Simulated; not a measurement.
# Ca2Mg4Sb4, r2SCAN: a self-consistent calculation at fixed positions

Program: an electronic-structure code (development build), plane waves with its own PAW datasets. The cell is a known structure type with other elements put in, at an estimated volume, with no exact symmetry. It was generated, and needn't be a real material.

## Input

Lengths are in Å, energies in eV and positions fractional. Keys for the starting density, mixing and convergence are left out.

```yaml
crystal:
  lattice:
    - [7.32390283, 4.17444425, -0.00610546]
    - [-2.46591781, 4.21708121, 0.00641118]
    - [4.88473119, -0.0151538, 7.93410928]
  atoms:
    - { symbol: Ca, position: [0.000161, 0.974117, 0.999992] }
    - { symbol: Ca, position: [0.497466, 0.513994, 0.016584] }
    - { symbol: Mg, position: [0.323563, 0.332403, 0.651721] }
    - { symbol: Mg, position: [0.870488, 0.808713, 0.632658] }
    - { symbol: Mg, position: [0.135914, 0.227055, 0.38143] }
    - { symbol: Mg, position: [0.669741, 0.690337, 0.334012] }
    - { symbol: Sb, position: [0.020037, 0.568951, 0.233735] }
    - { symbol: Sb, position: [0.550656, 0.139613, 0.237973] }
    - { symbol: Sb, position: [0.448463, 0.87117, 0.75406] }
    - { symbol: Sb, position: [0.971401, 0.360341, 0.76408] }
kpoints:
  mp_grid: { grid: [3, 4, 3], shift: [0.5, 0.0, 0.0] }
magnetization:
  spin_polarized: false
scf:
  occupations: { method: fermi_dirac }
  lower_state_search: "off"
hamiltonian:
  pseudopotentials: { kind: paw }
  xc: r2scan
basis:
  ecutwfc: 500
```

## Result

- Free energy: -37352.6911 eV per cell, -3735.2691 eV per atom (its zero depends on the PAW datasets)
- Energy extrapolated to zero smearing: -37352.6907 eV per cell
- Valence electrons: 120
- k-points at the start of the run: 19
- Spin: not polarised

Electrons near each atom are the smooth valence density's integral over a sphere (radii in Å: Ca 1.40, Mg 1.40, Sb 1.40). The spheres may overlap, only waves up to 11 Å⁻¹ are summed, and the values aren't ionic charges.

| Atom | Electrons |
|---|---|
| Ca 1 | 8.31 |
| Ca 2 | 8.25 |
| Mg 3 | 8.80 |
| Mg 4 | 8.68 |
| Mg 5 | 8.70 |
| Mg 6 | 8.81 |
| Sb 7 | 13.23 |
| Sb 8 | 13.20 |
| Sb 9 | 13.14 |
| Sb 10 | 13.25 |

Long-wave Fourier components of the smooth valence density, as the integral over the cell of the density times exp(-iG·r), in electrons:

| h k l | d, Å | Re | Im |
|---|---|---|---|
| 0 0 1 | 7.940 | -1.39 | -0.71 |
| 1 0 0 | 7.450 | 4.77 | 0.06 |
| 1 0 1 | 7.441 | 5.78 | 3.19 |
| 0 1 0 | 4.672 | -5.57 | -2.83 |
| 0 1 -1 | 4.665 | 2.43 | -3.05 |
| 1 0 -1 | 4.486 | -9.94 | -0.37 |
| 1 0 2 | 4.480 | 1.51 | -0.75 |
| 1 -1 1 | 4.247 | -23.8 | -0.83 |
| 2 0 1 | 4.215 | -19.7 | -0.90 |
| 1 1 0 | 4.206 | -28.5 | -1.35 |
| 0 0 2 | 3.970 | -36.5 | -3.39 |
| 1 -1 0 | 3.750 | 5.25 | 5.20 |
| 1 -1 2 | 3.740 | 31.9 | -4.47 |
| 2 0 0 | 3.725 | 39.5 | 1.03 |

This state isn't known to be the ground state.
